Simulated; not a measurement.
# Tl2Be2F12, a composed functional: a self-consistent calculation at fixed positions

Program: an electronic-structure code (development build), plane waves with its own PAW datasets. The cell is a known structure type with other elements put in, then strained and with its atoms displaced. It was generated, and needn't be a real material.

## Input

Lengths are in Å, energies in eV and positions fractional. Keys for the starting density, mixing and convergence are left out.

```yaml
crystal:
  lattice:
    - [3.706919, 5.546451, 0.001319]
    - [3.705706, -5.545639, -0.00385]
    - [0.001843, -0.00252, -5.407538]
  atoms:
    - { symbol: Tl, position: [0.225463, 0.732712, 0.568275] }
    - { symbol: Tl, position: [0.74387, 0.24061, 0.441153] }
    - { symbol: Be, position: [0.48943, 0.976526, 0.003842] }
    - { symbol: Be, position: [0.005875, 0.50989, 0.967283] }
    - { symbol: F, position: [0.410322, 0.573467, 0.883032] }
    - { symbol: F, position: [0.042906, 0.913774, 0.843094] }
    - { symbol: F, position: [0.576824, 0.430302, 0.144462] }
    - { symbol: F, position: [0.939661, 0.06116, 0.13416] }
    - { symbol: F, position: [0.676433, 0.907874, 0.744521] }
    - { symbol: F, position: [0.830861, 0.57775, 0.781309] }
    - { symbol: F, position: [0.92537, 0.71795, 0.257824] }
    - { symbol: F, position: [0.553561, 0.812462, 0.237521] }
    - { symbol: F, position: [0.326516, 0.088532, 0.262041] }
    - { symbol: F, position: [0.188482, 0.440105, 0.263622] }
    - { symbol: F, position: [0.073366, 0.323477, 0.763152] }
    - { symbol: F, position: [0.411674, 0.193229, 0.778968] }
kpoints:
  mp_grid: { grid: [3, 3, 4], shift: [0.0, 0.0, 0.5] }
magnetization:
  spin_polarized: false
scf:
  occupations: { method: fermi_dirac }
  lower_state_search: "off"
hamiltonian:
  pseudopotentials: { kind: paw }
  xc:
    exchange: { pbe: { weight: 1.0, kappa: 0.478, mu: 0.1706 } }
    correlation: pbe
basis:
  ecutwfc: 420
```

## Result

- Free energy: -32488.7904 eV per cell, -2030.5494 eV per atom (its zero depends on the PAW datasets)
- Energy extrapolated to zero smearing: -32488.5544 eV per cell
- Valence electrons: 114
- k-points at the start of the run: 18
- Spin: not polarised

Electrons near each atom are the smooth valence density's integral over a sphere (radii in Å: Tl 1.40, Be 1.31, F 0.96). The spheres may overlap, only waves up to 11 Å⁻¹ are summed, and the values aren't ionic charges.

| Atom | Electrons |
|---|---|
| Tl 1 | 10.89 |
| Tl 2 | 10.85 |
| Be 3 | 1.46 |
| Be 4 | 1.81 |
| F 5 | 6.42 |
| F 6 | 6.40 |
| F 7 | 6.39 |
| F 8 | 6.38 |
| F 9 | 6.51 |
| F 10 | 6.58 |
| F 11 | 6.47 |
| F 12 | 6.56 |
| F 13 | 6.50 |
| F 14 | 6.51 |
| F 15 | 6.55 |
| F 16 | 6.48 |

Long-wave Fourier components of the smooth valence density, as its integral over the cell times exp(-iG·r), in electrons:

| h k l | d, Å | Re | Im |
|---|---|---|---|
| 1 0 0 | 6.164 | 1.92 | -1.36 |
| 0 1 0 | 6.162 | -0.92 | 2.55 |
| 1 -1 0 | 5.546 | -2.15 | 0.33 |
| 0 0 1 | 5.407 | 1.92 | 0.36 |
| 0 1 1 | 4.067 | -4.96 | -0.84 |
| 1 0 1 | 4.065 | 1.45 | 4.27 |
| 1 0 -1 | 4.065 | -4.62 | -3.20 |
| 0 1 -1 | 4.062 | 2.62 | 1.97 |
| 1 -1 -1 | 3.874 | 24.3 | 1.28 |
| 1 -1 1 | 3.870 | 23.7 | -0.88 |
| 1 1 0 | 3.706 | 1.59 | 6.04 |
| 2 -1 0 | 3.309 | 3.22 | -0.89 |
| 1 -2 0 | 3.308 | 4.19 | -2.09 |
| 2 0 0 | 3.082 | 1.21 | 1.18 |

This state isn't known to be the ground state.
